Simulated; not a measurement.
# Ce2Cu8P6, r2SCAN: a self-consistent calculation at fixed positions

Program: an electronic-structure code (development build), plane waves with its own PAW datasets. The cell is a known structure type with other elements put in, then strained and with its atoms displaced. It was generated, and needn't be a real material.

## Input

Lengths are in Å, energies in eV and positions fractional. Keys for the starting density, mixing and convergence are left out.

```yaml
crystal:
  lattice:
    - [5.669027, -0.006184, 0.017072]
    - [-0.006184, 5.716147, 0.031586]
    - [0.021688, 0.040126, 7.168488]
  atoms:
    - { symbol: Ce, position: [0.224993, 0.240522, 0.998848] }
    - { symbol: Ce, position: [0.726164, 0.739427, 0.936169] }
    - { symbol: Cu, position: [0.50718, 0.0474, 0.660868] }
    - { symbol: Cu, position: [0.523869, 0.487989, 0.691046] }
    - { symbol: Cu, position: [0.009158, 0.475265, 0.662012] }
    - { symbol: Cu, position: [0.990718, 0.993908, 0.647845] }
    - { symbol: Cu, position: [0.994125, 0.989952, 0.293681] }
    - { symbol: Cu, position: [0.999251, 0.519602, 0.301787] }
    - { symbol: Cu, position: [0.541435, 0.553866, 0.339752] }
    - { symbol: Cu, position: [0.523404, 0.966307, 0.318076] }
    - { symbol: P, position: [0.758923, 0.250498, 0.844617] }
    - { symbol: P, position: [0.220923, 0.725363, 0.812526] }
    - { symbol: P, position: [0.231734, 0.757894, 0.131862] }
    - { symbol: P, position: [0.756586, 0.262718, 0.172664] }
    - { symbol: P, position: [0.255666, 0.207673, 0.503945] }
    - { symbol: P, position: [0.775664, 0.704728, 0.508037] }
kpoints:
  mp_grid: { grid: [3, 3, 3], shift: [0.5, 0.0, 0.5] }
magnetization:
  spin_polarized: false
scf:
  occupations: { method: fermi_dirac }
  lower_state_search: standard
hamiltonian:
  pseudopotentials: { kind: paw }
  xc: r2scan
basis:
  ecutwfc: 500
```

## Result

- Free energy: -70789.9295 eV per cell, -4424.3706 eV per atom (its zero depends on the PAW datasets)
- Energy extrapolated to zero smearing: -70789.7677 eV per cell
- Valence electrons: 206
- k-points at the start of the run: 14
- Spin: not polarised

Electrons near each atom are the smooth valence density's integral over a sphere (radii in Å: Ce 1.40, Cu 1.40, P 1.39). The spheres may overlap, only waves up to 11 Å⁻¹ are summed, and the values aren't ionic charges.

| Atom | Electrons |
|---|---|
| Ce 1 | 9.42 |
| Ce 2 | 9.48 |
| Cu 3 | 19.16 |
| Cu 4 | 19.19 |
| Cu 5 | 19.28 |
| Cu 6 | 19.11 |
| Cu 7 | 19.02 |
| Cu 8 | 19.12 |
| Cu 9 | 19.06 |
| Cu 10 | 18.83 |
| P 11 | 5.09 |
| P 12 | 4.98 |
| P 13 | 4.97 |
| P 14 | 4.93 |
| P 15 | 5.14 |
| P 16 | 5.52 |

Long-wave Fourier components of the smooth valence density, as its integral over the cell times exp(-iG·r), in electrons:

| h k l | d, Å | Re | Im |
|---|---|---|---|
| 0 0 1 | 7.168 | -44.7 | 0.61 |
| 0 1 0 | 5.716 | -0.64 | 4.19 |
| 1 0 0 | 5.669 | 2.95 | 11.3 |
| 0 1 1 | 4.493 | 12.6 | -6.97 |
| 1 0 1 | 4.460 | 3.50 | -10.8 |
| 0 1 -1 | 4.445 | -15.6 | 3.33 |
| 1 0 -1 | 4.433 | 0.75 | -0.14 |
| 1 -1 0 | 4.029 | 9.10 | -0.84 |
| 1 1 0 | 4.021 | -9.58 | -5.83 |
| 0 0 2 | 3.584 | -61.9 | -6.42 |
| 1 1 1 | 3.525 | -8.41 | 2.30 |
| 1 -1 -1 | 3.518 | -5.44 | -1.08 |
| 1 -1 1 | 3.507 | 7.97 | 4.65 |
| 1 1 -1 | 3.489 | 8.75 | -1.78 |

This state isn't known to be the ground state.
